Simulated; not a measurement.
# O2Zn2Br6, a composed functional: a self-consistent calculation at fixed positions

Program: an electronic-structure code (development build), plane waves with its own PAW datasets. The cell is a known structure type with other elements put in, at an estimated volume. It was generated, and needn't be a real material.

## Input

Lengths are in Å, energies in eV and positions fractional. Keys for the starting density, mixing and convergence are left out.

```yaml
crystal:
  lattice:
    - [0.0, 3.767039, 0.0]
    - [8.228415, -1.883519, 0.0]
    - [3.646661, 0.0, -8.31917]
  atoms:
    - { symbol: O, position: [0.731, 0.462, 0.579] }
    - { symbol: O, position: [0.269, 0.538, 0.421] }
    - { symbol: Zn, position: [0.196, 0.392, 0.6849] }
    - { symbol: Zn, position: [0.804, 0.608, 0.3151] }
    - { symbol: Br, position: [0.33, 0.66, 0.7505] }
    - { symbol: Br, position: [0.67, 0.34, 0.2495] }
    - { symbol: Br, position: [0.6169, 0.2338, 0.9341] }
    - { symbol: Br, position: [0.3831, 0.7662, 0.0659] }
    - { symbol: Br, position: [0.0479, 0.0958, 0.6497] }
    - { symbol: Br, position: [0.9521, 0.9042, 0.3503] }
kpoints:
  mp_grid: { grid: [5, 3, 2], shift: [0.5, 0.0, 0.0] }
magnetization:
  spin_polarized: false
scf:
  occupations: { method: fermi_dirac, width: 0.0804 }
  lower_state_search: "off"
hamiltonian:
  pseudopotentials: { kind: paw }
  xc: { exchange: r2scan, correlation: pbesol }
total_charge: -1
basis:
  ecutwfc: 500
```

## Result

- Free energy: -24587.9311 eV per cell, -2458.7931 eV per atom (its zero depends on the PAW datasets)
- Energy extrapolated to zero smearing: -24587.7537 eV per cell
- Valence electrons: 79
- k-points at the start of the run: 16
- Spin: not polarised

Electrons near each atom are the smooth valence density's integral over a sphere (radii in Å: O 0.95, Zn 1.40, Br 1.40). The spheres may overlap, only waves up to 11 Å⁻¹ are summed, and the values aren't ionic charges.

| Atom | Electrons |
|---|---|
| O 1 | 5.47 |
| O 2 | 5.47 |
| Zn 3 | 11.21 |
| Zn 4 | 11.21 |
| Br 5 | 5.97 |
| Br 6 | 5.97 |
| Br 7 | 5.96 |
| Br 8 | 5.96 |
| Br 9 | 5.97 |
| Br 10 | 5.97 |

Long-wave Fourier components of the smooth valence density, as its integral over the cell times exp(-iG·r), in electrons:

| h k l | d, Å | Re | Im |
|---|---|---|---|
| 0 0 1 | 8.319 | -15.1 | 0.00 |
| 0 1 0 | 7.536 | -23.7 | 0.00 |
| 0 1 1 | 7.208 | 25.9 | 0.00 |
| 0 1 -1 | 4.721 | -1.39 | 0.00 |
| 0 1 2 | 4.482 | -1.13 | 0.00 |
| 0 0 2 | 4.160 | -13.0 | 0.00 |
| 0 2 1 | 4.108 | -23.3 | 0.00 |
| 0 2 0 | 3.768 | 4.46 | 0.00 |
| 1 0 0 | 3.655 | 2.94 | 0.00 |
| 1 -1 0 | 3.655 | 2.94 | 0.00 |
| 0 2 2 | 3.604 | 10.5 | 0.00 |
| 1 -1 -1 | 3.473 | 6.70 | 0.00 |
| 1 0 1 | 3.473 | 6.70 | 0.00 |
| 1 0 -1 | 3.232 | -25.2 | 0.00 |

This state isn't known to be the ground state.
